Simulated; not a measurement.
# Ba5F11, PBE: a self-consistent calculation at fixed positions

Program: an electronic-structure code (development build), plane waves with its own PAW datasets. The system is an isolated atom, molecule or cluster in a periodic box.

## Input

Lengths are in Å, energies in eV and positions fractional. Keys for the starting density, mixing and convergence are left out.

```yaml
crystal:
  lattice:
    - [16.192149, 0.0, 0.0]
    - [0.0, 16.192149, 0.0]
    - [0.0, 0.0, 16.192149]
  atoms:
    - { symbol: Ba, position: [0.5, 0.5, 0.5] }
    - { symbol: F, position: [0.377590794, 0.515235778, 0.591467172] }
    - { symbol: F, position: [0.622409206, 0.515235778, 0.591467172] }
    - { symbol: F, position: [0.5, 0.630416559, 0.580898844] }
    - { symbol: F, position: [0.622409206, 0.400054996, 0.453397084] }
    - { symbol: F, position: [0.377590794, 0.543500479, 0.410441945] }
    - { symbol: F, position: [0.622409206, 0.543500479, 0.410441945] }
    - { symbol: Ba, position: [0.255181588, 0.5, 0.5] }
    - { symbol: Ba, position: [0.744818412, 0.5, 0.5] }
    - { symbol: F, position: [0.744818412, 0.630416559, 0.580898844] }
    - { symbol: Ba, position: [0.622409206, 0.673917039, 0.329543101] }
    - { symbol: F, position: [0.744818412, 0.658681261, 0.421010273] }
    - { symbol: Ba, position: [0.377590794, 0.673917039, 0.329543101] }
    - { symbol: F, position: [0.5, 0.658681261, 0.421010273] }
    - { symbol: F, position: [0.377590794, 0.400054996, 0.453397084] }
    - { symbol: F, position: [0.5, 0.630416559, 0.239985046] }
kpoints:
  mp_grid: { grid: [1, 1, 1], shift: [0.0, 0.0, 0.0] }
magnetization:
  spin_polarized: false
scf:
  occupations: { method: fermi_dirac }
  lower_state_search: "off"
hamiltonian:
  pseudopotentials: { kind: paw }
  xc: pbe
basis:
  ecutwfc: 420
```

## Result

- Free energy: -38653.8006 eV per cell, -2415.8625 eV per atom (its zero depends on the PAW datasets)
- Energy extrapolated to zero smearing: -38653.6375 eV per cell
- Valence electrons: 127
- k-points at the start of the run: 1
- Spin: not polarised

Electrons near each atom are the smooth valence density's integral over a sphere (radii in Å: Ba 1.40, F 0.96). The spheres may overlap, only waves up to 11 Å⁻¹ are summed, and the values aren't ionic charges.

| Atom | Electrons |
|---|---|
| Ba 1 | 7.43 |
| F 2 | 6.65 |
| F 3 | 6.63 |
| F 4 | 6.54 |
| F 5 | 6.62 |
| F 6 | 6.69 |
| F 7 | 6.70 |
| Ba 8 | 7.33 |
| Ba 9 | 7.36 |
| F 10 | 6.55 |
| Ba 11 | 7.38 |
| F 12 | 6.64 |
| Ba 13 | 7.35 |
| F 14 | 6.67 |
| F 15 | 6.64 |
| F 16 | 6.66 |

Long-wave Fourier components of the smooth valence density, as its integral over the cell times exp(-iG·r), in electrons:

| h k l | d, Å | Re | Im |
|---|---|---|---|
| 0 0 1 | 16.192 | -98.8 | -26.6 |
| 0 1 0 | 16.192 | -98.0 | 40.6 |
| 1 0 0 | 16.192 | -76.2 | 14.9 |
| 0 1 1 | 11.450 | 97.3 | -9.29 |
| 0 1 -1 | 11.450 | 61.8 | -36.8 |
| 1 0 1 | 11.450 | 55.2 | 7.84 |
| 1 0 -1 | 11.450 | 55.2 | -33.6 |
| 1 1 0 | 11.450 | 46.2 | -34.3 |
| 1 -1 0 | 11.450 | 69.4 | 16.4 |
| 1 1 1 | 9.348 | -47.4 | 8.94 |
| 1 1 -1 | 9.348 | -20.7 | 30.7 |
| 1 -1 1 | 9.348 | -39.8 | -16.0 |
| 1 -1 -1 | 9.348 | -68.4 | 7.38 |
| 0 0 2 | 8.096 | 47.1 | 20.0 |

This state isn't known to be the ground state.
